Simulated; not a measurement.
# CuC2N2S2, r2SCAN: a self-consistent calculation at fixed positions

Program: an electronic-structure code (development build), plane waves with its own PAW datasets. The cell is a slab in vacuum. It was generated, and needn't be a real material.

## Input

Lengths are in Å, energies in eV and positions fractional. Keys for the starting density, mixing and convergence are left out.

```yaml
crystal:
  lattice:
    - [3.867694, 0.0, 0.0]
    - [1.718709, 5.166295, 0.0]
    - [0.0, 0.0, 20.20947165]
  atoms:
    - { symbol: Cu, position: [0.009125, 0.096261, 0.49949149] }
    - { symbol: C, position: [0.216628, 0.572259, 0.43960415] }
    - { symbol: C, position: [0.754556, 0.635093, 0.55911895] }
    - { symbol: "N", position: [0.826717, 0.411775, 0.54541298] }
    - { symbol: "N", position: [0.171249, 0.787102, 0.4543613] }
    - { symbol: S, position: [0.3253, 0.263279, 0.42059487] }
    - { symbol: S, position: [0.651023, 0.931085, 0.57940514] }
kpoints:
  mp_grid: { grid: [5, 4, 1], shift: [0.0, 0.5, 0.0] }
magnetization:
  spin_polarized: false
scf:
  occupations: { method: fermi_dirac }
  lower_state_search: "off"
hamiltonian:
  pseudopotentials: { kind: paw }
  xc: r2scan
efield:
  axis: 3
  dipole_correction: true
  amplitude: 0.291
basis:
  ecutwfc: 500
```

## Result

- Free energy: -9713.8945 eV per cell, -1387.6992 eV per atom (its zero depends on the PAW datasets)
- Energy extrapolated to zero smearing: -9713.8673 eV per cell
- Valence electrons: 49
- k-points at the start of the run: 10
- Spin: not polarised

Electrons near each atom are the smooth valence density's integral over a sphere (radii in Å: Cu 1.40, C 1.06, N 1.02, S 1.32). The spheres may overlap, only waves up to 11 Å⁻¹ are summed, and the values aren't ionic charges.

| Atom | Electrons |
|---|---|
| Cu 1 | 19.00 |
| C 2 | 4.85 |
| C 3 | 4.85 |
| N 4 | 5.35 |
| N 5 | 5.43 |
| S 6 | 5.64 |
| S 7 | 5.73 |

Long-wave Fourier components of the smooth valence density, as the integral over the cell of the density times exp(-iG·r), in electrons:

| h k l | d, Å | Re | Im |
|---|---|---|---|
| 0 0 1 | 20.209 | -46.0 | -0.13 |
| 0 0 2 | 10.105 | 38.1 | 0.22 |
| 0 0 3 | 6.737 | -27.6 | -0.24 |
| 0 1 0 | 5.166 | 10.0 | -6.58 |
| 0 0 4 | 5.052 | 17.4 | 0.22 |
| 0 1 1 | 5.005 | -11.5 | 7.58 |
| 0 1 -1 | 5.005 | -8.40 | 5.52 |
| 0 1 2 | 4.600 | 12.2 | -7.99 |
| 0 1 -2 | 4.600 | 7.62 | -5.10 |
| 0 1 3 | 4.099 | -11.7 | 7.65 |
| 0 1 -3 | 4.099 | -8.31 | 5.74 |
| 0 0 5 | 4.042 | -9.60 | -0.20 |
| 1 0 0 | 3.670 | 16.4 | -1.07 |
| 0 1 4 | 3.612 | 10.5 | -6.85 |

This state isn't known to be the ground state.
